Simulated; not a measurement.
# DyPb3, a composed functional: a self-consistent calculation at fixed positions

Program: an electronic-structure code (development build), plane waves with its own PAW datasets. The cell matches entry 1524912 of the Crystallography Open Database, at 1.016 times its volume per atom.

## Input

Lengths are in Å, energies in eV and positions fractional. Keys for the starting density, mixing and convergence are left out.

```yaml
crystal:
  lattice:
    - [4.831799, 0.0, 0.0]
    - [0.0, 4.831799, 0.0]
    - [0.0, 0.0, 4.831799]
  atoms:
    - { symbol: Dy, position: [0.0, 0.0, 0.0] }
    - { symbol: Pb, position: [0.0, 0.5, 0.5] }
    - { symbol: Pb, position: [0.5, 0.0, 0.5] }
    - { symbol: Pb, position: [0.5, 0.5, 0.0] }
kpoints:
  mp_grid: { grid: [2, 2, 2], shift: [0, 0, 0] }
magnetization:
  spin_polarized: false
scf:
  occupations: { method: fermi_dirac }
hamiltonian:
  pseudopotentials: { kind: paw }
  xc:
    exchange: pbe
    correlation: pbe
    exx: { coeff: 0.118, omega: 0.23 }
basis:
  ecutwfc: 420
```

## Result

The hybrid ran on the mesh above. Its free energy and density were then corrected to a 4×4×4 mesh, by adding the change that a PBE run showed between the two meshes.

- Free energy: -46326.3108 eV per cell, -11581.5777 eV per atom (its zero depends on the PAW datasets)
- Valence electrons: 62
- Spin: not polarised

Electrons near each atom are the smooth valence density's integral over a sphere (radii in Å: Dy 1.40, Pb 1.40). The spheres may overlap, only waves up to 11 Å⁻¹ are summed, and the values aren't ionic charges.

| Atom | Electrons |
|---|---|
| Dy 1 | 17.87 |
| Pb 2 | 12.05 |
| Pb 3 | 12.05 |
| Pb 4 | 12.06 |

Long-wave Fourier components of the smooth valence density, as its integral over the cell times exp(-iG·r), in electrons:

| h k l | d, Å | Re | Im |
|---|---|---|---|
| 0 0 1 | 4.832 | 5.56 | 0.00 |
| 0 1 0 | 4.832 | 5.53 | 0.00 |
| 1 0 0 | 4.832 | 5.56 | 0.00 |
| 0 1 1 | 3.417 | 5.25 | 0.00 |
| 0 1 -1 | 3.417 | 5.25 | 0.00 |
| 1 0 1 | 3.417 | 5.27 | 0.00 |
| 1 0 -1 | 3.417 | 5.27 | 0.00 |
| 1 1 0 | 3.417 | 5.27 | 0.00 |
| 1 -1 0 | 3.417 | 5.27 | 0.00 |
| 1 1 1 | 2.790 | 32.7 | 0.00 |
| 1 1 -1 | 2.790 | 32.7 | 0.00 |
| 1 -1 1 | 2.790 | 32.7 | 0.00 |
| 1 -1 -1 | 2.790 | 32.7 | 0.00 |
| 0 0 2 | 2.416 | 27.8 | 0.00 |

A later search on this cell and these settings reached a state 125 meV per atom lower, so the state above isn't the ground state.
